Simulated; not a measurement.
# S4Sb2, a composed functional: a self-consistent calculation at fixed positions

Program: an electronic-structure code (development build), plane waves with its own PAW datasets. The cell is a known structure type with other elements put in, at an estimated volume. It was generated, and needn't be a real material.

## Input

Lengths are in Å, energies in eV and positions fractional. Keys for the starting density, mixing and convergence are left out.

```yaml
crystal:
  lattice:
    - [3.966325, 0.0, 0.0]
    - [0.0, 3.966325, 0.0]
    - [0.0, 0.0, 8.092272]
  atoms:
    - { symbol: S, position: [0.0, 0.0, 0.0] }
    - { symbol: S, position: [0.5, 0.5, 0.0] }
    - { symbol: S, position: [0.5, 0.0, 0.63] }
    - { symbol: S, position: [0.0, 0.5, 0.37] }
    - { symbol: Sb, position: [0.5, 0.0, 0.27] }
    - { symbol: Sb, position: [0.0, 0.5, 0.73] }
kpoints:
  mp_grid: { grid: [5, 5, 3], shift: [0.5, 0.5, 0.0] }
magnetization:
  spin_polarized: false
scf:
  occupations: { method: methfessel_paxton, width: 0.047 }
  lower_state_search: "off"
hamiltonian:
  pseudopotentials: { kind: paw }
  xc: { exchange: { slater: 0.51, pbe: 0.49 }, correlation: pbe }
basis:
  ecutwfc: 420
```

## Result

- Free energy: -16266.0825 eV per cell, -2711.0138 eV per atom (its zero depends on the PAW datasets)
- Energy extrapolated to zero smearing: -16266.0822 eV per cell
- Valence electrons: 54
- k-points at the start of the run: 12
- Spin: not polarised

Electrons near each atom are the smooth valence density's integral over a sphere (radii in Å: S 1.32, Sb 1.40). The spheres may overlap, only waves up to 11 Å⁻¹ are summed, and the values aren't ionic charges.

| Atom | Electrons |
|---|---|
| S 1 | 5.05 |
| S 2 | 5.05 |
| S 3 | 5.12 |
| S 4 | 5.12 |
| Sb 5 | 12.74 |
| Sb 6 | 12.74 |

Long-wave Fourier components of the smooth valence density, as its integral over the cell times exp(-iG·r), in electrons:

| h k l | d, Å | Re | Im |
|---|---|---|---|
| 0 0 1 | 8.092 | -0.10 | 0.00 |
| 0 0 2 | 4.046 | -13.8 | 0.00 |
| 0 1 1 | 3.562 | 0.00 | -14.8 |
| 0 1 -1 | 3.562 | 0.00 | 14.8 |
| 1 0 1 | 3.562 | 0.00 | 14.8 |
| 1 0 -1 | 3.562 | 0.00 | -14.8 |
| 0 1 2 | 2.832 | 0.00 | -0.47 |
| 0 1 -2 | 2.832 | 0.00 | 0.47 |
| 1 0 2 | 2.832 | 0.00 | 0.47 |
| 1 0 -2 | 2.832 | 0.00 | -0.47 |
| 1 1 0 | 2.805 | -16.6 | 0.00 |
| 1 -1 0 | 2.805 | -16.6 | 0.00 |
| 0 0 3 | 2.697 | 13.0 | 0.00 |
| 1 1 1 | 2.650 | 8.68 | 0.00 |

This state isn't known to be the ground state.
